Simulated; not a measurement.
# Mo, a composed functional: a self-consistent calculation at fixed positions

Program: an electronic-structure code (development build), plane waves with its own PAW datasets. The system is an isolated atom, molecule or cluster in a periodic box.

## Input

Lengths are in Å, energies in eV and positions fractional. Keys for the starting density, mixing and convergence are left out.

```yaml
crystal:
  lattice:
    - [8.568684, 0.0, 0.0]
    - [0.0, 8.568684, 0.0]
    - [0.0, 0.0, 8.568684]
  atoms:
    - { symbol: Mo, position: [0.5, 0.5, 0.5], spin: 4.0 }
kpoints:
  mp_grid: { grid: [1, 1, 1], shift: [0, 0, 0] }
magnetization:
  spin_polarized: true
scf:
  occupations: { method: fermi_dirac, width: 0.0143 }
hamiltonian:
  pseudopotentials: { kind: paw }
  xc:
    exchange: pbe
    correlation: pbe
    exx: [{ coeff: 0.165, omega: 0.632 }, { coeff: 0.05 }]
basis:
  ecutwfc: 420
```

## Result

- Free energy: -4951.5677 eV per cell, -4951.5677 eV per atom (its zero depends on the PAW datasets)
- Valence electrons: 14
- k-points at the start of the run: 1
- Spin: collinear
- Total spin moment of the cell: about 6.0 μB

Electrons near each atom are the smooth valence density's integral over a sphere (radii in Å: Mo 1.40). The spheres may overlap, only waves up to 11 Å⁻¹ are summed, and the values aren't ionic charges. The spin moments are the program's own, from other spheres that don't overlap.

| Atom | Electrons | Spin moment, μB |
|---|---|---|
| Mo 1 | 12.24 | 5.97 |

Long-wave Fourier components of the smooth valence density, as its integral over the cell times exp(-iG·r), in electrons:

| h k l | d, Å | Re | Im |
|---|---|---|---|
| 0 0 1 | 8.569 | -12.8 | 0.00 |
| 0 1 0 | 8.569 | -12.8 | 0.00 |
| 1 0 0 | 8.569 | -12.8 | 0.00 |
| 0 1 1 | 6.059 | 11.8 | 0.00 |
| 0 1 -1 | 6.059 | 11.8 | 0.00 |
| 1 0 1 | 6.059 | 11.8 | 0.00 |
| 1 0 -1 | 6.059 | 11.8 | 0.00 |
| 1 1 0 | 6.059 | 11.8 | 0.00 |
| 1 -1 0 | 6.059 | 11.8 | 0.00 |
| 1 1 1 | 4.947 | -11.0 | 0.00 |
| 1 1 -1 | 4.947 | -11.0 | 0.00 |
| 1 -1 1 | 4.947 | -11.0 | 0.00 |
| 1 -1 -1 | 4.947 | -11.0 | 0.00 |
| 0 0 2 | 4.284 | 10.2 | 0.00 |

This state isn't known to be the ground state.
